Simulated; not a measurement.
# CsCdF3, a composed functional: a self-consistent calculation at fixed positions

Program: an electronic-structure code (development build), plane waves with its own PAW datasets. The cell is a known structure type with other elements put in, at an estimated volume. It was generated, and needn't be a real material.

## Input

Lengths are in Å, energies in eV and positions fractional. Keys for the starting density, mixing and convergence are left out.

```yaml
crystal:
  lattice:
    - [4.531966, 0.0, 0.0]
    - [0.0, 4.531966, 0.0]
    - [0.0, 0.0, 4.531966]
  atoms:
    - { symbol: Cs, position: [0.0, 0.0, 0.0] }
    - { symbol: Cd, position: [0.5, 0.5, 0.5] }
    - { symbol: F, position: [0.0, 0.5, 0.5] }
    - { symbol: F, position: [0.5, 0.0, 0.5] }
    - { symbol: F, position: [0.5, 0.5, 0.0] }
kpoints:
  mp_grid: { grid: [4, 4, 4], shift: [0.0, 0.0, 0.0] }
magnetization:
  spin_polarized: false
scf:
  occupations: { method: gaussian, width: 0.0616 }
  lower_state_search: "off"
hamiltonian:
  pseudopotentials: { kind: paw }
  xc: { exchange: { pbe: 0.46, rpw86: 0.54 }, correlation: pbesol }
basis:
  ecutwfc: 420
```

## Result

- Free energy: -16444.9337 eV per cell, -3288.9867 eV per atom (its zero depends on the PAW datasets)
- Energy extrapolated to zero smearing: -16444.9337 eV per cell
- Valence electrons: 50
- k-points at the start of the run: 10
- Spin: not polarised

Electrons near each atom are the smooth valence density's integral over a sphere (radii in Å: Cs 1.40, Cd 1.40, F 0.96). The spheres may overlap, only waves up to 11 Å⁻¹ are summed, and the values aren't ionic charges.

| Atom | Electrons |
|---|---|
| Cs 1 | 6.69 |
| Cd 2 | 18.57 |
| F 3 | 6.68 |
| F 4 | 6.68 |
| F 5 | 6.68 |

Long-wave Fourier components of the smooth valence density, as its integral over the cell times exp(-iG·r), in electrons:

| h k l | d, Å | Re | Im |
|---|---|---|---|
| 0 0 1 | 4.532 | -17.4 | 0.00 |
| 0 1 0 | 4.532 | -17.4 | 0.00 |
| 1 0 0 | 4.532 | -17.4 | 0.00 |
| 0 1 1 | 3.205 | 11.6 | 0.00 |
| 0 1 -1 | 3.205 | 11.6 | 0.00 |
| 1 0 1 | 3.205 | 11.6 | 0.00 |
| 1 0 -1 | 3.205 | 11.6 | 0.00 |
| 1 1 0 | 3.205 | 11.6 | 0.00 |
| 1 -1 0 | 3.205 | 11.6 | 0.00 |
| 1 1 1 | 2.616 | 5.17 | 0.00 |
| 1 1 -1 | 2.616 | 5.17 | 0.00 |
| 1 -1 1 | 2.616 | 5.17 | 0.00 |
| 1 -1 -1 | 2.616 | 5.17 | 0.00 |
| 0 0 2 | 2.266 | 25.6 | 0.00 |

This state isn't known to be the ground state.
